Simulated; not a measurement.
# YbV3, r2SCAN: a self-consistent calculation at fixed positions

Program: an electronic-structure code (development build), plane waves with its own PAW datasets. The cell is a known structure type with other elements put in, at an estimated volume. It was generated, and needn't be a real material.

## Input

Lengths are in Å, energies in eV and positions fractional. Keys for the starting density, mixing and convergence are left out.

```yaml
crystal:
  lattice:
    - [4.04260773, 0.0, 0.0]
    - [0.0, 4.04260773, 0.0]
    - [0.0, 0.0, 4.04260773]
  atoms:
    - { symbol: Yb, position: [0.0, 0.0, 0.0], spin: 1.0 }
    - { symbol: V, position: [0.0, 0.5, 0.5], spin: -2.0 }
    - { symbol: V, position: [0.5, 0.0, 0.5], spin: 2.0 }
    - { symbol: V, position: [0.5, 0.5, 0.0], spin: -2.0 }
kpoints:
  mp_grid: { grid: [5, 5, 5], shift: [0.5, 0.5, 0.5] }
magnetization:
  spin_polarized: true
scf:
  occupations: { method: fermi_dirac, width: 0.0614 }
hamiltonian:
  pseudopotentials: { kind: paw }
  xc: r2scan
basis:
  ecutwfc: 500
```

## Result

- Free energy: -22554.7291 eV per cell, -5638.6823 eV per atom (its zero depends on the PAW datasets)
- Energy extrapolated to zero smearing: -22554.7024 eV per cell
- Valence electrons: 63
- k-points at the start of the run: 18
- Spin: collinear
- Total spin moment of the cell: about -2.1 μB

Electrons near each atom are the smooth valence density's integral over a sphere (radii in Å: Yb 1.40, V 1.40). The spheres may overlap, only waves up to 11 Å⁻¹ are summed, and the values aren't ionic charges. The spin moments are the program's own, from other spheres that don't overlap.

| Atom | Electrons | Spin moment, μB |
|---|---|---|
| Yb 1 | 22.48 | -0.04 |
| V 2 | 12.18 | -1.89 |
| V 3 | 12.19 | 1.99 |
| V 4 | 12.18 | -1.89 |

Long-wave Fourier components of the smooth valence density, as its integral over the cell times exp(-iG·r), in electrons:

| h k l | d, Å | Re | Im |
|---|---|---|---|
| 0 0 1 | 4.043 | 9.08 | 0.00 |
| 0 1 0 | 4.043 | 9.12 | 0.00 |
| 1 0 0 | 4.043 | 9.08 | 0.00 |
| 0 1 1 | 2.859 | 7.90 | 0.00 |
| 0 1 -1 | 2.859 | 7.90 | 0.00 |
| 1 0 1 | 2.859 | 7.89 | 0.00 |
| 1 0 -1 | 2.859 | 7.89 | 0.00 |
| 1 1 0 | 2.859 | 7.90 | 0.00 |
| 1 -1 0 | 2.859 | 7.90 | 0.00 |
| 1 1 1 | 2.334 | 33.8 | 0.00 |
| 1 1 -1 | 2.334 | 33.8 | 0.00 |
| 1 -1 1 | 2.334 | 33.8 | 0.00 |
| 1 -1 -1 | 2.334 | 33.8 | 0.00 |
| 0 0 2 | 2.021 | 29.4 | 0.00 |

This state isn't known to be the ground state.
